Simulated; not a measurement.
# N8, HSE06: a self-consistent calculation at fixed positions

Program: an electronic-structure code (development build), plane waves with its own PAW datasets. The cell is strained, with displaced atoms. It was generated, and needn't be a real material.

## Input

Lengths are in Å, energies in eV and positions fractional. Keys for the starting density, mixing and convergence are left out.

```yaml
crystal:
  lattice:
    - [5.54690754, -0.04988418, -0.09837833]
    - [-0.04988418, 5.62526816, -0.04139823]
    - [-0.09837833, -0.04139823, 5.54838166]
  atoms:
    - { symbol: "N", position: [0.04888443, 0.07091155, 0.04371993] }
    - { symbol: "N", position: [0.42966268, 0.94377342, 0.54805791] }
    - { symbol: "N", position: [0.55273825, 0.43084936, 0.93541855] }
    - { symbol: "N", position: [0.94785155, 0.54192756, 0.45823317] }
    - { symbol: "N", position: [0.95528062, 0.94307385, 0.92951604] }
    - { symbol: "N", position: [0.54399566, 0.04113615, 0.43426414] }
    - { symbol: "N", position: [0.41871731, 0.56646218, 0.04878098] }
    - { symbol: "N", position: [0.05304985, 0.43719701, 0.5634611] }
kpoints:
  mp_grid: { grid: [2, 2, 2], shift: [0, 0, 0] }
magnetization:
  spin_polarized: false
scf:
  occupations: { method: fermi_dirac }
hamiltonian:
  pseudopotentials: { kind: paw }
  xc: hse06
basis:
  ecutwfc: 420
```

## Result

The hybrid ran on the mesh above. Its free energy and density were then corrected to a 3×3×3 mesh, by adding the change that a PBE run showed between the two meshes.

- Free energy: -3068.6192 eV per cell, -383.5774 eV per atom (its zero depends on the PAW datasets)
- Valence electrons: 40
- k-points at the start of the run: 8
- Spin: not polarised

Electrons near each atom are the smooth valence density's integral over a sphere (radii in Å: N 1.02). The spheres may overlap, only waves up to 11 Å⁻¹ are summed, and the values aren't ionic charges.

| Atom | Electrons |
|---|---|
| N 1 | 5.66 |
| N 2 | 5.69 |
| N 3 | 5.00 |
| N 4 | 5.89 |
| N 5 | 5.66 |
| N 6 | 5.69 |
| N 7 | 5.00 |
| N 8 | 5.89 |

Long-wave Fourier components of the smooth valence density, as its integral over the cell times exp(-iG·r), in electrons:

| h k l | d, Å | Re | Im |
|---|---|---|---|
| 0 1 0 | 5.624 | 0.17 | -0.57 |
| 0 0 1 | 5.545 | -0.13 | 1.20 |
| 1 0 0 | 5.544 | 0.60 | -1.51 |
| 1 0 -1 | 3.992 | 0.26 | -1.33 |
| 1 -1 0 | 3.985 | -1.07 | 0.78 |
| 0 1 -1 | 3.979 | 0.02 | 0.17 |
| 0 1 1 | 3.919 | 0.20 | -0.90 |
| 1 1 0 | 3.913 | -0.27 | -0.84 |
| 1 0 1 | 3.852 | 0.16 | 0.85 |
| 1 -1 -1 | 3.259 | 21.4 | -0.38 |
| 1 1 -1 | 3.252 | 22.8 | 0.51 |
| 1 -1 1 | 3.213 | 22.6 | 1.64 |
| 1 1 1 | 3.144 | 22.0 | 2.15 |
| 0 2 0 | 2.812 | 17.8 | 0.80 |

This state isn't known to be the ground state.
